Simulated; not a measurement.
# As2F2La2, r2SCAN: a self-consistent calculation at fixed positions

Program: an electronic-structure code (development build), plane waves with its own PAW datasets. The cell is a known structure type with other elements put in, then strained and with its atoms displaced. It was generated, and needn't be a real material.

## Input

Lengths are in Å, energies in eV and positions fractional. Keys for the starting density, mixing and convergence are left out.

```yaml
crystal:
  lattice:
    - [4.076311, 0.017551, -0.021248]
    - [0.017551, 3.825731, 0.029626]
    - [-0.03764, 0.052481, 6.961573]
  atoms:
    - { symbol: As, position: [0.257589, 0.249693, 0.645755] }
    - { symbol: As, position: [0.736361, 0.755868, 0.347817] }
    - { symbol: F, position: [0.742873, 0.251303, 0.006094] }
    - { symbol: F, position: [0.243905, 0.759186, 0.998369] }
    - { symbol: La, position: [0.23889, 0.244847, 0.231933] }
    - { symbol: La, position: [0.734545, 0.764618, 0.778248] }
kpoints:
  mp_grid: { grid: [5, 5, 3], shift: [0.0, 0.0, 0.0] }
magnetization:
  spin_polarized: false
scf:
  occupations: { method: fermi_dirac }
  lower_state_search: "off"
hamiltonian:
  pseudopotentials: { kind: paw }
  xc: r2scan
basis:
  ecutwfc: 500
```

## Result

- Free energy: -23886.3574 eV per cell, -3981.0596 eV per atom (its zero depends on the PAW datasets)
- Energy extrapolated to zero smearing: -23886.2942 eV per cell
- Valence electrons: 66
- k-points at the start of the run: 38
- Spin: not polarised

Electrons near each atom are the smooth valence density's integral over a sphere (radii in Å: As 1.40, F 0.96, La 1.40). The spheres may overlap, only waves up to 11 Å⁻¹ are summed, and the values aren't ionic charges.

| Atom | Electrons |
|---|---|
| As 1 | 14.24 |
| As 2 | 14.23 |
| F 3 | 6.77 |
| F 4 | 6.77 |
| La 5 | 8.30 |
| La 6 | 8.27 |

Long-wave Fourier components of the smooth valence density, as its integral over the cell times exp(-iG·r), in electrons:

| h k l | d, Å | Re | Im |
|---|---|---|---|
| 0 0 1 | 6.961 | -0.53 | -0.60 |
| 1 0 0 | 4.076 | -1.81 | -0.06 |
| 0 1 0 | 3.825 | 1.46 | -0.06 |
| 1 0 -1 | 3.534 | -7.34 | 1.17 |
| 1 0 1 | 3.501 | 8.96 | 0.22 |
| 0 0 2 | 3.480 | -4.52 | 0.03 |
| 0 1 1 | 3.374 | 7.90 | 0.63 |
| 0 1 -1 | 3.331 | -7.69 | 0.68 |
| 1 1 0 | 2.802 | -15.7 | -0.31 |
| 1 -1 0 | 2.777 | 15.5 | 0.69 |
| 1 0 -2 | 2.661 | 19.4 | -0.15 |
| 1 0 2 | 2.633 | -18.3 | -1.04 |
| 1 1 1 | 2.603 | 19.0 | 0.14 |
| 1 1 -1 | 2.596 | 20.9 | -0.04 |

This state isn't known to be the ground state.
